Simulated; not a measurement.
# O6EuTa2, r2SCAN: a self-consistent calculation at fixed positions

Program: an electronic-structure code (development build), plane waves with its own PAW datasets. The cell is strained, with displaced atoms. It was generated, and needn't be a real material.

## Input

Lengths are in Å, energies in eV and positions fractional. Keys for the starting density, mixing and convergence are left out.

```yaml
crystal:
  lattice:
    - [3.890093, 0.046375, 0.039993]
    - [0.046375, 3.943993, -0.09499]
    - [0.080417, -0.191003, 8.05204]
  atoms:
    - { symbol: O, position: [0.996426, 0.464063, 0.209693] }
    - { symbol: O, position: [0.988572, 0.499802, 0.7711] }
    - { symbol: O, position: [0.520098, 0.488909, 0.487251] }
    - { symbol: O, position: [0.495363, 0.461419, 0.994615] }
    - { symbol: Eu, position: [0.996988, 0.97909, 0.002289] }
    - { symbol: O, position: [0.517983, 0.022215, 0.232352] }
    - { symbol: O, position: [0.523983, 0.009026, 0.771996] }
    - { symbol: Ta, position: [0.479261, 0.538818, 0.244752] }
    - { symbol: Ta, position: [0.502921, 0.460292, 0.733428] }
kpoints:
  mp_grid: { grid: [5, 5, 3], shift: [0.0, 0.0, 0.0] }
magnetization:
  spin_polarized: false
scf:
  occupations: { method: fermi_dirac }
  lower_state_search: standard
hamiltonian:
  pseudopotentials: { kind: paw }
  xc: r2scan
basis:
  ecutwfc: 500
```

## Result

- Free energy: -32085.8957 eV per cell, -3565.0995 eV per atom (its zero depends on the PAW datasets)
- Energy extrapolated to zero smearing: -32085.8158 eV per cell
- Valence electrons: 79
- k-points at the start of the run: 38
- Spin: not polarised

Electrons near each atom are the smooth valence density's integral over a sphere (radii in Å: O 0.95, Eu 1.40, Ta 1.40). The spheres may overlap, only waves up to 11 Å⁻¹ are summed, and the values aren't ionic charges.

| Atom | Electrons |
|---|---|
| O 1 | 5.85 |
| O 2 | 5.85 |
| O 3 | 5.75 |
| O 4 | 5.81 |
| Eu 5 | 14.72 |
| O 6 | 5.83 |
| O 7 | 5.86 |
| Ta 8 | 11.88 |
| Ta 9 | 11.90 |

Long-wave Fourier components of the smooth valence density, as the integral over the cell of the density times exp(-iG·r), in electrons:

| h k l | d, Å | Re | Im |
|---|---|---|---|
| 0 0 1 | 8.044 | 18.1 | -0.45 |
| 0 0 2 | 4.022 | -13.8 | -2.33 |
| 0 1 0 | 3.940 | -14.4 | -2.29 |
| 1 0 0 | 3.889 | -14.7 | 1.67 |
| 0 1 -1 | 3.607 | 8.71 | 0.58 |
| 1 0 1 | 3.530 | 10.6 | -0.20 |
| 0 1 1 | 3.473 | 12.9 | 0.37 |
| 1 0 -1 | 3.472 | 13.4 | -0.61 |
| 0 1 -2 | 2.885 | 12.4 | 0.07 |
| 1 0 2 | 2.826 | 12.4 | -1.06 |
| 1 1 0 | 2.802 | 12.1 | 3.58 |
| 1 0 -2 | 2.767 | 12.6 | 0.57 |
| 0 1 2 | 2.749 | 10.6 | 3.00 |
| 1 -1 0 | 2.734 | 11.1 | -1.29 |

This state isn't known to be the ground state. Spin polarisation was switched off, and a magnetic state may lie much lower.
